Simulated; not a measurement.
# YRbSe2, a composed functional: a self-consistent calculation at fixed positions

Program: an electronic-structure code (development build), plane waves with its own PAW datasets. The cell is a known structure type with other elements put in, then strained and with its atoms displaced. It was generated, and needn't be a real material.

## Input

Lengths are in Å, energies in eV and positions fractional. Keys for the starting density, mixing and convergence are left out.

```yaml
crystal:
  lattice:
    - [4.161271, 0.038744, 0.013023]
    - [-2.047082, 3.583704, 0.005276]
    - [-2.044951, 1.20726, 7.691273]
  atoms:
    - { symbol: "Y", position: [0.522295, 0.486011, 0.515286] }
    - { symbol: Rb, position: [0.977761, 0.02355, 0.982329] }
    - { symbol: Se, position: [0.268856, 0.808864, 0.694474] }
    - { symbol: Se, position: [0.71895, 0.22098, 0.304887] }
kpoints:
  mp_grid: { grid: [5, 5, 3], shift: [0.0, 0.0, 0.0] }
magnetization:
  spin_polarized: false
scf:
  occupations: { method: tetrahedron }
  lower_state_search: "off"
hamiltonian:
  pseudopotentials: { kind: paw }
  xc: { exchange: rpbe, correlation: pbe }
basis:
  ecutwfc: 420
```

## Result

- Free energy: -18086.1549 eV per cell, -4521.5387 eV per atom (its zero depends on the PAW datasets)
- Valence electrons: 52
- k-points at the start of the run: 38
- Spin: not polarised

Electrons near each atom are the smooth valence density's integral over a sphere (radii in Å: Y 1.40, Rb 1.40, Se 1.40). The spheres may overlap, only waves up to 11 Å⁻¹ are summed, and the values aren't ionic charges.

| Atom | Electrons |
|---|---|
| Y 1 | 8.90 |
| Rb 2 | 7.51 |
| Se 3 | 15.26 |
| Se 4 | 15.14 |

Long-wave Fourier components of the smooth valence density, as its integral over the cell times exp(-iG·r), in electrons:

| h k l | d, Å | Re | Im |
|---|---|---|---|
| 0 0 1 | 7.694 | -12.0 | 1.69 |
| 0 0 2 | 3.847 | -7.64 | -0.14 |
| 1 0 0 | 3.593 | -4.94 | 1.43 |
| 0 1 0 | 3.556 | 5.47 | -1.91 |
| 1 -1 -1 | 3.531 | 4.30 | 2.44 |
| 1 0 -1 | 3.456 | -9.96 | -0.90 |
| 0 1 1 | 3.445 | -12.8 | 1.98 |
| 1 -1 0 | 3.416 | -12.9 | -3.10 |
| 1 0 1 | 3.086 | 31.4 | 0.68 |
| 0 1 -1 | 3.047 | 27.3 | -1.86 |
| 1 -1 -2 | 3.036 | 27.9 | 2.46 |
| 0 1 2 | 2.849 | 7.52 | 0.00 |
| 1 0 -2 | 2.843 | 14.8 | 0.00 |
| 1 -1 1 | 2.829 | 8.28 | 4.34 |

This state isn't known to be the ground state.
